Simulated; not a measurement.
# LiAu2, PBE0: a self-consistent calculation at fixed positions

Program: an electronic-structure code (development build), plane waves with its own PAW datasets. The system is an isolated atom, molecule or cluster in a periodic box.

## Input

Lengths are in Å, energies in eV and positions fractional. Keys for the starting density, mixing and convergence are left out.

```yaml
crystal:
  lattice:
    - [12.405001, 0.0, 0.0]
    - [0.0, 14.441471, 0.0]
    - [0.0, 0.0, 11.866263]
  atoms:
    - { symbol: Li, position: [0.575702046, 0.460402963, 0.443561438] }
    - { symbol: Au, position: [0.573717018, 0.635534572, 0.494638915] }
    - { symbol: Au, position: [0.424297954, 0.364465428, 0.556438562] }
kpoints:
  mp_grid: { grid: [1, 1, 1], shift: [0, 0, 0] }
magnetization:
  spin_polarized: false
scf:
  occupations: { method: fermi_dirac, width: 0.0552 }
hamiltonian:
  pseudopotentials: { kind: paw }
  xc: pbe0
total_charge: 1
basis:
  ecutwfc: 420
```

## Result

- Free energy: -26493.4015 eV per cell, -8831.1338 eV per atom (its zero depends on the PAW datasets)
- Valence electrons: 40
- k-points at the start of the run: 1
- Spin: not polarised

Electrons near each atom are the smooth valence density's integral over a sphere (radii in Å: Li 1.40, Au 1.40). The spheres may overlap, only waves up to 11 Å⁻¹ are summed, and the values aren't ionic charges.

| Atom | Electrons |
|---|---|
| Li 1 | 2.34 |
| Au 2 | 17.54 |
| Au 3 | 17.53 |

Long-wave Fourier components of the smooth valence density, as its integral over the cell times exp(-iG·r), in electrons:

| h k l | d, Å | Re | Im |
|---|---|---|---|
| 0 1 0 | 14.441 | -26.7 | -0.56 |
| 1 0 0 | 12.405 | -34.7 | 0.89 |
| 0 0 1 | 11.866 | -37.5 | 4.87 |
| 1 1 0 | 9.410 | 11.4 | -0.46 |
| 1 -1 0 | 9.410 | 34.9 | -1.36 |
| 0 1 1 | 9.168 | 29.9 | -3.20 |
| 0 1 -1 | 9.168 | 20.1 | 2.64 |
| 1 0 1 | 8.575 | 35.9 | -5.51 |
| 1 0 -1 | 8.575 | 29.2 | 2.90 |
| 1 1 1 | 7.373 | -17.1 | 2.05 |
| 1 1 -1 | 7.373 | -4.14 | 0.81 |
| 1 -1 1 | 7.373 | -30.8 | 5.28 |
| 1 -1 -1 | 7.373 | -34.7 | -3.54 |
| 0 2 0 | 7.221 | -2.18 | 0.99 |

This state isn't known to be the ground state.
